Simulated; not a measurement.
# Yb2S6La2, PBE: a self-consistent calculation at fixed positions

Program: an electronic-structure code (development build), plane waves with its own PAW datasets. The cell matches entry 1532896 of the Crystallography Open Database, at 1.017 times its volume per atom.

## Input

Lengths are in Å, energies in eV and positions fractional. Keys for the starting density, mixing and convergence are left out.

```yaml
crystal:
  lattice:
    - [3.945333, 0.0, 0.0]
    - [1.972666, -6.350661, 0.0]
    - [0.0, 0.0, -9.566211]
  atoms:
    - { symbol: Yb, position: [0.0, 0.0, 0.0] }
    - { symbol: Yb, position: [0.0, 0.0, 0.5] }
    - { symbol: S, position: [0.3585, 0.283, 0.9389] }
    - { symbol: S, position: [0.6415, 0.717, 0.4389] }
    - { symbol: S, position: [0.6415, 0.717, 0.0611] }
    - { symbol: S, position: [0.3585, 0.283, 0.5611] }
    - { symbol: S, position: [0.0835, 0.833, 0.75] }
    - { symbol: S, position: [0.9165, 0.167, 0.25] }
    - { symbol: La, position: [0.74651, 0.50698, 0.75] }
    - { symbol: La, position: [0.25349, 0.49302, 0.25] }
kpoints:
  mp_grid: { grid: [5, 3, 2], shift: [0.5, 0.0, 0.5] }
magnetization:
  spin_polarized: false
scf:
  occupations: { method: fermi_dirac }
  lower_state_search: "off"
hamiltonian:
  pseudopotentials: { kind: paw }
  xc: pbe
basis:
  ecutwfc: 420
```

## Result

- Free energy: -45522.0950 eV per cell, -4552.2095 eV per atom (its zero depends on the PAW datasets)
- Energy extrapolated to zero smearing: -45521.8708 eV per cell
- Valence electrons: 106
- k-points at the start of the run: 8
- Spin: not polarised

Electrons near each atom are the smooth valence density's integral over a sphere (radii in Å: Yb 1.40, S 1.32, La 1.40). The spheres may overlap, only waves up to 11 Å⁻¹ are summed, and the values aren't ionic charges.

| Atom | Electrons |
|---|---|
| Yb 1 | 22.06 |
| Yb 2 | 22.06 |
| S 3 | 5.34 |
| S 4 | 5.34 |
| S 5 | 5.34 |
| S 6 | 5.34 |
| S 7 | 5.44 |
| S 8 | 5.44 |
| La 9 | 8.13 |
| La 10 | 8.13 |

Long-wave Fourier components of the smooth valence density, as its integral over the cell times exp(-iG·r), in electrons:

| h k l | d, Å | Re | Im |
|---|---|---|---|
| 0 1 0 | 6.351 | 27.2 | 0.00 |
| 0 1 1 | 5.291 | -1.98 | 0.00 |
| 0 1 -1 | 5.291 | 1.98 | 0.00 |
| 0 0 2 | 4.783 | 30.1 | 0.00 |
| 0 1 2 | 3.821 | 42.2 | 0.00 |
| 0 1 -2 | 3.821 | 42.2 | 0.00 |
| 1 0 0 | 3.768 | 33.5 | 0.00 |
| 1 1 0 | 3.768 | 33.5 | 0.00 |
| 1 0 1 | 3.506 | -2.68 | 0.00 |
| 1 0 -1 | 3.506 | 2.68 | 0.00 |
| 1 1 1 | 3.506 | 2.68 | 0.00 |
| 1 1 -1 | 3.506 | -2.68 | 0.00 |
| 0 2 0 | 3.175 | 28.8 | 0.00 |
| 0 2 1 | 3.014 | -5.58 | 0.00 |

This state isn't known to be the ground state.
